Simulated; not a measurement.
# Ca2H2Cl2, PBE: a self-consistent calculation at fixed positions

Program: an electronic-structure code (development build), plane waves with its own PAW datasets. The cell is a slab in vacuum. It was generated, and needn't be a real material.

## Input

Lengths are in Å, energies in eV and positions fractional. Keys for the starting density, mixing and convergence are left out.

```yaml
crystal:
  lattice:
    - [3.803722, 0.0, 0.0]
    - [-0.012702, -3.848962, 0.0]
    - [0.0, 0.0, 18.766509]
  atoms:
    - { symbol: Ca, position: [0.529779, 0.980759, 0.239594] }
    - { symbol: Ca, position: [0.988179, 0.50341, 0.130433] }
    - { symbol: H, position: [0.002441, 0.000113, 0.183592] }
    - { symbol: H, position: [0.479051, 0.509109, 0.183823] }
    - { symbol: Cl, position: [0.501748, 0.012545, 0.065369] }
    - { symbol: Cl, position: [0.999795, 0.521293, 0.30426] }
kpoints:
  mp_grid: { grid: [5, 5, 1], shift: [0.0, 0.5, 0.0] }
magnetization:
  spin_polarized: false
scf:
  occupations: { method: fermi_dirac }
  lower_state_search: "off"
hamiltonian:
  pseudopotentials: { kind: paw }
  xc: pbe
basis:
  ecutwfc: 420
```

## Result

- Free energy: -5832.9606 eV per cell, -972.1601 eV per atom (its zero depends on the PAW datasets)
- Energy extrapolated to zero smearing: -5832.9606 eV per cell
- Valence electrons: 36
- k-points at the start of the run: 13
- Spin: not polarised

Electrons near each atom are the smooth valence density's integral over a sphere (radii in Å: Ca 1.40, H 0.66, Cl 1.28). The spheres may overlap, only waves up to 11 Å⁻¹ are summed, and the values aren't ionic charges.

| Atom | Electrons |
|---|---|
| Ca 1 | 8.51 |
| Ca 2 | 8.51 |
| H 3 | 0.72 |
| H 4 | 0.72 |
| Cl 5 | 6.22 |
| Cl 6 | 6.22 |

Long-wave Fourier components of the smooth valence density, as the integral over the cell of the density times exp(-iG·r), in electrons:

| h k l | d, Å | Re | Im |
|---|---|---|---|
| 0 0 1 | 18.767 | 12.1 | -27.9 |
| 0 0 2 | 9.383 | -11.7 | -12.5 |
| 0 0 3 | 6.255 | -2.93 | 1.03 |
| 0 0 4 | 4.692 | 0.33 | -5.51 |
| 0 1 0 | 3.849 | -0.02 | 1.28 |
| 1 0 0 | 3.804 | 0.10 | 1.67 |
| 0 1 1 | 3.771 | 3.12 | 0.40 |
| 0 1 -1 | 3.771 | 0.32 | -1.15 |
| 0 0 5 | 3.753 | -6.64 | -3.35 |
| 1 0 1 | 3.728 | -0.22 | -0.45 |
| 1 0 -1 | 3.728 | -3.21 | 1.27 |
| 0 1 2 | 3.561 | 0.19 | -1.95 |
| 0 1 -2 | 3.561 | 0.89 | -1.08 |
| 1 0 2 | 3.525 | -0.05 | -0.65 |

This state isn't known to be the ground state.
